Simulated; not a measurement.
# Lu6Sb2Fe, a composed functional: a self-consistent calculation at fixed positions

Program: an electronic-structure code (development build), plane waves with its own PAW datasets. The cell is strained, with displaced atoms. It was generated, and needn't be a real material.

## Input

Lengths are in Å, energies in eV and positions fractional. Keys for the starting density, mixing and convergence are left out.

```yaml
crystal:
  lattice:
    - [7.94239, 0.09686, 0.05732]
    - [-3.887311, 6.81697, -0.013126]
    - [0.029525, 0.009239, 4.148438]
  atoms:
    - { symbol: Lu, position: [0.61481, 0.005081, 0.469067] }
    - { symbol: Lu, position: [0.413647, 0.375336, 0.491716] }
    - { symbol: Lu, position: [0.985627, 0.592632, 0.505591] }
    - { symbol: Sb, position: [0.348693, 0.645793, 0.04052] }
    - { symbol: Sb, position: [0.659499, 0.335864, 0.979869] }
    - { symbol: Lu, position: [0.222366, 0.006076, 0.010814] }
    - { symbol: Lu, position: [0.801931, 0.775593, 0.948668] }
    - { symbol: Lu, position: [0.987945, 0.186755, 0.017587] }
    - { symbol: Fe, position: [0.005173, 0.005673, 0.493607] }
kpoints:
  mp_grid: { grid: [3, 3, 4], shift: [0.5, 0.0, 0.0] }
magnetization:
  spin_polarized: false
scf:
  occupations: { method: gaussian, width: 0.028 }
  lower_state_search: "off"
hamiltonian:
  pseudopotentials: { kind: paw }
  xc:
    exchange: { pbe: { weight: 1.0, kappa: 0.948, mu: 0.2274 } }
    correlation: lda
basis:
  ecutwfc: 420
```

## Result

- Free energy: -106598.8032 eV per cell, -11844.3115 eV per atom (its zero depends on the PAW datasets)
- Energy extrapolated to zero smearing: -106598.8025 eV per cell
- Valence electrons: 196
- k-points at the start of the run: 19
- Spin: not polarised

Electrons near each atom are the smooth valence density's integral over a sphere (radii in Å: Lu 1.40, Sb 1.40, Fe 1.40). The spheres may overlap, only waves up to 11 Å⁻¹ are summed, and the values aren't ionic charges.

| Atom | Electrons |
|---|---|
| Lu 1 | 22.83 |
| Lu 2 | 22.90 |
| Lu 3 | 22.82 |
| Sb 4 | 13.27 |
| Sb 5 | 13.42 |
| Lu 6 | 23.11 |
| Lu 7 | 23.15 |
| Lu 8 | 23.21 |
| Fe 9 | 16.03 |

Long-wave Fourier components of the smooth valence density, as its integral over the cell times exp(-iG·r), in electrons:

| h k l | d, Å | Re | Im |
|---|---|---|---|
| 1 0 0 | 6.947 | 20.3 | 6.12 |
| 0 1 0 | 6.864 | 23.0 | -5.07 |
| 1 -1 0 | 6.802 | 26.6 | -8.68 |
| 0 0 1 | 4.148 | 7.88 | -3.39 |
| 1 1 0 | 4.007 | 2.41 | 13.9 |
| 2 -1 0 | 3.970 | 0.42 | -12.5 |
| 1 -2 0 | 3.924 | 4.55 | 19.2 |
| 1 0 1 | 3.585 | 6.98 | 0.72 |
| 1 -1 1 | 3.558 | 25.9 | 7.21 |
| 0 1 1 | 3.557 | 9.73 | -1.40 |
| 0 1 -1 | 3.543 | 21.4 | 7.01 |
| 1 0 -1 | 3.539 | 23.1 | -7.57 |
| 1 -1 -1 | 3.526 | 10.2 | -4.69 |
| 2 0 0 | 3.473 | 20.4 | 8.78 |

This state isn't known to be the ground state.
